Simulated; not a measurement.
# Si4Ru6La2, a composed functional: a self-consistent calculation at fixed positions

Program: an electronic-structure code (development build), plane waves with its own PAW datasets. The cell is strained, with displaced atoms. It was generated, and needn't be a real material.

## Input

Lengths are in Å, energies in eV and positions fractional. Keys for the starting density, mixing and convergence are left out.

```yaml
crystal:
  lattice:
    - [3.014903, 4.941894, -0.08227]
    - [-2.775523, 4.803687, -0.147471]
    - [0.081788, -0.166386, 7.309707]
  atoms:
    - { symbol: Si, position: [0.366954, 0.287316, 0.962102] }
    - { symbol: Si, position: [0.593086, 0.707272, 0.514511] }
    - { symbol: Si, position: [0.681778, 0.641253, 0.997232] }
    - { symbol: Si, position: [0.385368, 0.273396, 0.498736] }
    - { symbol: Ru, position: [0.427672, 0.558149, 0.257661] }
    - { symbol: Ru, position: [0.487444, 0.009249, 0.749401] }
    - { symbol: Ru, position: [0.99539, 0.476661, 0.243494] }
    - { symbol: Ru, position: [0.506005, 0.524592, 0.765543] }
    - { symbol: Ru, position: [0.485866, 0.00751, 0.242905] }
    - { symbol: Ru, position: [0.022668, 0.457541, 0.746048] }
    - { symbol: La, position: [0.983711, 0.029305, 0.989955] }
    - { symbol: La, position: [0.991377, 0.031347, 0.511578] }
kpoints:
  mp_grid: { grid: [4, 4, 3], shift: [0.5, 0.5, 0.5] }
magnetization:
  spin_polarized: false
scf:
  occupations: { method: fermi_dirac }
  lower_state_search: "off"
hamiltonian:
  pseudopotentials: { kind: paw }
  xc: { exchange: r2scan, correlation: pbesol }
basis:
  ecutwfc: 500
```

## Result

- Free energy: -50508.8588 eV per cell, -4209.0716 eV per atom (its zero depends on the PAW datasets)
- Energy extrapolated to zero smearing: -50508.7346 eV per cell
- Valence electrons: 134
- k-points at the start of the run: 24
- Spin: not polarised

Electrons near each atom are the smooth valence density's integral over a sphere (radii in Å: Si 1.40, Ru 1.40, La 1.40). The spheres may overlap, only waves up to 11 Å⁻¹ are summed, and the values aren't ionic charges.

| Atom | Electrons |
|---|---|
| Si 1 | 4.48 |
| Si 2 | 4.05 |
| Si 3 | 4.07 |
| Si 4 | 4.04 |
| Ru 5 | 15.27 |
| Ru 6 | 15.94 |
| Ru 7 | 15.13 |
| Ru 8 | 15.62 |
| Ru 9 | 15.45 |
| Ru 10 | 15.34 |
| La 11 | 8.25 |
| La 12 | 8.26 |

Long-wave Fourier components of the smooth valence density, as its integral over the cell times exp(-iG·r), in electrons:

| h k l | d, Å | Re | Im |
|---|---|---|---|
| 0 0 1 | 7.302 | 1.49 | 2.29 |
| 1 0 0 | 5.083 | -17.5 | -7.77 |
| 0 1 0 | 4.868 | -13.7 | -3.42 |
| 1 1 0 | 4.865 | -16.6 | -8.22 |
| 1 0 -1 | 4.178 | 3.82 | 2.28 |
| 1 0 1 | 4.165 | -3.55 | 0.27 |
| 1 1 -1 | 4.139 | -2.82 | -0.10 |
| 0 1 -1 | 4.135 | -5.77 | -0.60 |
| 0 1 1 | 3.971 | 3.16 | 0.02 |
| 1 1 1 | 3.963 | 2.07 | 0.14 |
| 0 0 2 | 3.651 | -50.4 | 1.27 |
| 1 1 -2 | 2.989 | 26.0 | -1.42 |
| 0 1 -2 | 2.984 | 24.4 | 1.13 |
| 1 0 -2 | 2.970 | 22.4 | 10.7 |

This state isn't known to be the ground state.
